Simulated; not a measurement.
# Sr2F12Cr2, PBE +U: a self-consistent calculation at fixed positions

Program: an electronic-structure code (development build), plane waves with its own PAW datasets. The cell matches entry 1525279 of the Crystallography Open Database, at 0.998 times its volume per atom.

## Input

Lengths are in Å, energies in eV and positions fractional. Keys for the starting density, mixing and convergence are left out.

```yaml
crystal:
  lattice:
    - [0.0, 4.10184607, 4.57251532]
    - [-3.55230555, -2.05092304, 4.57251532]
    - [3.55230555, -2.05092304, 4.57251532]
  atoms:
    - { symbol: Sr, position: [0.25, 0.25, 0.25] }
    - { symbol: Sr, position: [0.75, 0.75, 0.75] }
    - { symbol: F, position: [0.444, 0.444, 0.819] }
    - { symbol: F, position: [0.944, 0.944, 0.319] }
    - { symbol: F, position: [0.319, 0.944, 0.944] }
    - { symbol: F, position: [0.819, 0.444, 0.444] }
    - { symbol: F, position: [0.444, 0.819, 0.444] }
    - { symbol: F, position: [0.944, 0.319, 0.944] }
    - { symbol: F, position: [0.056, 0.056, 0.681] }
    - { symbol: F, position: [0.556, 0.556, 0.181] }
    - { symbol: F, position: [0.056, 0.681, 0.056] }
    - { symbol: F, position: [0.556, 0.181, 0.556] }
    - { symbol: F, position: [0.181, 0.556, 0.556] }
    - { symbol: F, position: [0.681, 0.056, 0.056] }
    - { symbol: Cr, position: [0.0, 0.0, 0.0] }
    - { symbol: Cr, position: [0.5, 0.5, 0.5] }
kpoints:
  mp_grid: { grid: [3, 3, 3], shift: [0.5, 0.5, 0.5] }
magnetization:
  spin_polarized: true
scf:
  occupations: { method: fermi_dirac, width: 0.0146 }
hamiltonian:
  pseudopotentials: { kind: paw }
  xc: pbe
  hubbard:
    projectors: all-electron-ortho-atomic
    sites: [{ species: Cr, l: d, u_eff: 6.77 }]
basis:
  ecutwfc: 420
```

## Result

- Free energy: -23548.0465 eV per cell, -1471.7529 eV per atom (its zero depends on the PAW datasets)
- Energy extrapolated to zero smearing: -23548.0465 eV per cell
- Valence electrons: 132
- k-points at the start of the run: 14 (the crystal's symmetry wasn't imposed)
- Spin: collinear
- Total spin moment of the cell: about 4.0 μB

Electrons near each atom are the smooth valence density's integral over a sphere (radii in Å: Sr 1.40, F 0.96, Cr 1.40). The spheres may overlap, only waves up to 11 Å⁻¹ are summed, and the values aren't ionic charges. The spin moments are the program's own, from other spheres that don't overlap.

| Atom | Electrons | Spin moment, μB |
|---|---|---|
| Sr 1 | 7.94 | 0.00 |
| Sr 2 | 7.94 | 0.00 |
| F 3 | 6.75 | -0.02 |
| F 4 | 6.75 | -0.02 |
| F 5 | 6.76 | 0.00 |
| F 6 | 6.76 | 0.00 |
| F 7 | 6.75 | -0.02 |
| F 8 | 6.75 | -0.02 |
| F 9 | 6.75 | -0.02 |
| F 10 | 6.75 | -0.02 |
| F 11 | 6.75 | -0.02 |
| F 12 | 6.75 | -0.02 |
| F 13 | 6.76 | 0.00 |
| F 14 | 6.76 | 0.00 |
| Cr 15 | 15.51 | 1.67 |
| Cr 16 | 15.51 | 1.67 |

Long-wave Fourier components of the smooth valence density, as its integral over the cell times exp(-iG·r), in electrons:

| h k l | d, Å | Re | Im |
|---|---|---|---|
| 1 0 1 | 4.580 | 24.1 | 0.00 |
| 1 1 0 | 4.580 | 24.1 | 0.00 |
| 0 1 1 | 4.580 | 24.2 | 0.00 |
| 0 1 -1 | 3.552 | 20.9 | 0.00 |
| 1 0 -1 | 3.552 | 21.0 | 0.00 |
| 1 -1 0 | 3.552 | 21.0 | 0.00 |
| 1 1 2 | 2.995 | 31.3 | 0.00 |
| 1 2 1 | 2.995 | 31.3 | 0.00 |
| 2 1 1 | 2.995 | 31.1 | 0.00 |
| 0 0 2 | 2.807 | 27.3 | 0.00 |
| 0 2 0 | 2.807 | 27.3 | 0.00 |
| 2 0 0 | 2.807 | 27.2 | 0.00 |
| 2 0 2 | 2.290 | -12.0 | 0.00 |
| 2 2 0 | 2.290 | -12.0 | 0.00 |

This state isn't known to be the ground state.
